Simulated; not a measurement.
# S8Ga2In2Cd2, PBE: a self-consistent calculation at fixed positions

Program: an electronic-structure code (development build), plane waves with its own PAW datasets. The cell is a slab in vacuum. It was generated, and needn't be a real material.

## Input

Lengths are in Å, energies in eV and positions fractional. Keys for the starting density, mixing and convergence are left out.

```yaml
crystal:
  lattice:
    - [3.944777, 0.0, 0.0]
    - [0.007643, 12.846902, 0.0]
    - [0.0, 0.0, 23.09144351]
  atoms:
    - { symbol: S, position: [0.032268, 0.368634, 0.36810172] }
    - { symbol: S, position: [0.61332, 0.362654, 0.52116959] }
    - { symbol: S, position: [0.061206, 0.100415, 0.46813322] }
    - { symbol: S, position: [0.62916, 0.142747, 0.63189828] }
    - { symbol: Ga, position: [0.16576, 0.283892, 0.45568311] }
    - { symbol: Ga, position: [0.569449, 0.298968, 0.6161807] }
    - { symbol: In, position: [0.076042, 0.82099, 0.46584623] }
    - { symbol: In, position: [0.578445, 0.820489, 0.61567059] }
    - { symbol: Cd, position: [0.136869, 0.531289, 0.36819882] }
    - { symbol: Cd, position: [0.607578, 0.56305, 0.51730877] }
    - { symbol: S, position: [0.504563, 0.930426, 0.42000122] }
    - { symbol: S, position: [0.093424, 0.945673, 0.56258251] }
    - { symbol: S, position: [0.052681, 0.649591, 0.4713471] }
    - { symbol: S, position: [0.63311, 0.631041, 0.59983572] }
kpoints:
  mp_grid: { grid: [5, 2, 1], shift: [0.0, 0.5, 0.0] }
magnetization:
  spin_polarized: false
scf:
  occupations: { method: fermi_dirac }
  lower_state_search: "off"
hamiltonian:
  pseudopotentials: { kind: paw }
  xc: pbe
efield:
  axis: 3
  dipole_correction: true
basis:
  ecutwfc: 420
```

## Result

- Free energy: -42483.9567 eV per cell, -3034.5683 eV per atom (its zero depends on the PAW datasets)
- Energy extrapolated to zero smearing: -42483.8320 eV per cell
- Valence electrons: 140
- k-points at the start of the run: 5
- Spin: not polarised

Electrons near each atom are the smooth valence density's integral over a sphere (radii in Å: S 1.32, Ga 1.40, In 1.40, Cd 1.40). The spheres may overlap, only waves up to 11 Å⁻¹ are summed, and the values aren't ionic charges.

| Atom | Electrons |
|---|---|
| S 1 | 5.42 |
| S 2 | 5.26 |
| S 3 | 4.96 |
| S 4 | 5.22 |
| Ga 5 | 11.79 |
| Ga 6 | 12.07 |
| In 7 | 11.57 |
| In 8 | 11.27 |
| Cd 9 | 18.83 |
| Cd 10 | 19.14 |
| S 11 | 5.09 |
| S 12 | 5.02 |
| S 13 | 5.54 |
| S 14 | 5.52 |

Long-wave Fourier components of the smooth valence density, as its integral over the cell times exp(-iG·r), in electrons:

| h k l | d, Å | Re | Im |
|---|---|---|---|
| 0 0 1 | 23.091 | -118 | -0.15 |
| 0 1 0 | 12.847 | -28.6 | 6.05 |
| 0 0 2 | 11.546 | 65.8 | 0.17 |
| 0 1 1 | 11.226 | 23.3 | 7.58 |
| 0 1 -1 | 11.226 | 22.5 | -21.2 |
| 0 1 2 | 8.587 | -9.51 | -8.46 |
| 0 1 -2 | 8.587 | -10.4 | 24.8 |
| 0 0 3 | 7.697 | -12.7 | -0.88 |
| 0 1 3 | 6.603 | -3.62 | -4.29 |
| 0 1 -3 | 6.603 | 1.81 | -12.3 |
| 0 2 0 | 6.423 | -0.48 | 6.31 |
| 0 2 1 | 6.189 | -0.55 | -22.9 |
| 0 2 -1 | 6.189 | 3.11 | 13.5 |
| 0 0 4 | 5.773 | -15.5 | 3.76 |

This state isn't known to be the ground state.
